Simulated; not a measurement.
# La6As2O6, a composed functional: a self-consistent calculation at fixed positions

Program: an electronic-structure code (development build), plane waves with its own PAW datasets. The cell is a known structure type with other elements put in, at an estimated volume. It was generated, and needn't be a real material.

## Input

Lengths are in Å, energies in eV and positions fractional. Keys for the starting density, mixing and convergence are left out.

```yaml
crystal:
  lattice:
    - [0.0, 4.041394, 0.0]
    - [6.820653, -2.020697, 0.0]
    - [-1.013026, 2.020697, -10.674105]
  atoms:
    - { symbol: La, position: [0.61891, 0.79292, 0.5551] }
    - { symbol: La, position: [0.38109, 0.20708, 0.4449] }
    - { symbol: La, position: [0.62741, 0.35633, 0.10151] }
    - { symbol: La, position: [0.37259, 0.64367, 0.89849] }
    - { symbol: La, position: [0.15413, 0.10214, 0.79388] }
    - { symbol: La, position: [0.84587, 0.89786, 0.20612] }
    - { symbol: As, position: [0.12196, 0.56169, 0.31777] }
    - { symbol: As, position: [0.87804, 0.43831, 0.68223] }
    - { symbol: O, position: [0.1891, 0.9672, 0.589] }
    - { symbol: O, position: [0.8109, 0.0328, 0.411] }
    - { symbol: O, position: [0.4367, 0.0751, 0.2017] }
    - { symbol: O, position: [0.5633, 0.9249, 0.7983] }
    - { symbol: O, position: [0.1614, 0.3105, 0.9877] }
    - { symbol: O, position: [0.8386, 0.6895, 0.0123] }
kpoints:
  mp_grid: { grid: [5, 3, 2], shift: [0.5, 0.0, 0.0] }
magnetization:
  spin_polarized: false
scf:
  occupations: { method: fermi_dirac }
  lower_state_search: "off"
hamiltonian:
  pseudopotentials: { kind: paw }
  xc: { exchange: { rpw86: 0.37, pbe: 0.63 }, correlation: pbe }
basis:
  ecutwfc: 420
```

## Result

- Free energy: -50805.4746 eV per cell, -3628.9625 eV per atom (its zero depends on the PAW datasets)
- Energy extrapolated to zero smearing: -50805.4739 eV per cell
- Valence electrons: 132
- k-points at the start of the run: 16
- Spin: not polarised

Electrons near each atom are the smooth valence density's integral over a sphere (radii in Å: La 1.40, As 1.40, O 0.95). The spheres may overlap, only waves up to 11 Å⁻¹ are summed, and the values aren't ionic charges.

| Atom | Electrons |
|---|---|
| La 1 | 8.23 |
| La 2 | 8.23 |
| La 3 | 8.31 |
| La 4 | 8.31 |
| La 5 | 8.32 |
| La 6 | 8.32 |
| As 7 | 14.01 |
| As 8 | 14.01 |
| O 9 | 5.75 |
| O 10 | 5.75 |
| O 11 | 5.71 |
| O 12 | 5.71 |
| O 13 | 5.69 |
| O 14 | 5.69 |

Long-wave Fourier components of the smooth valence density, as its integral over the cell times exp(-iG·r), in electrons:

| h k l | d, Å | Re | Im |
|---|---|---|---|
| 0 0 1 | 10.674 | -4.10 | 0.00 |
| 0 1 0 | 6.790 | -0.81 | 0.00 |
| 0 1 -1 | 5.991 | -9.48 | 0.00 |
| 0 1 1 | 5.499 | -8.13 | 0.00 |
| 0 0 2 | 5.337 | -7.71 | 0.00 |
| 0 1 -2 | 4.403 | 3.38 | 0.00 |
| 0 1 2 | 4.016 | -4.30 | 0.00 |
| 1 0 0 | 3.829 | 6.92 | 0.00 |
| 1 -1 1 | 3.829 | 6.92 | 0.00 |
| 1 0 1 | 3.793 | -6.07 | 0.00 |
| 1 -1 0 | 3.793 | -6.07 | 0.00 |
| 0 0 3 | 3.558 | 7.96 | 0.00 |
| 1 0 -1 | 3.441 | -2.21 | 0.00 |
| 1 -1 2 | 3.441 | -2.21 | 0.00 |

This state isn't known to be the ground state.
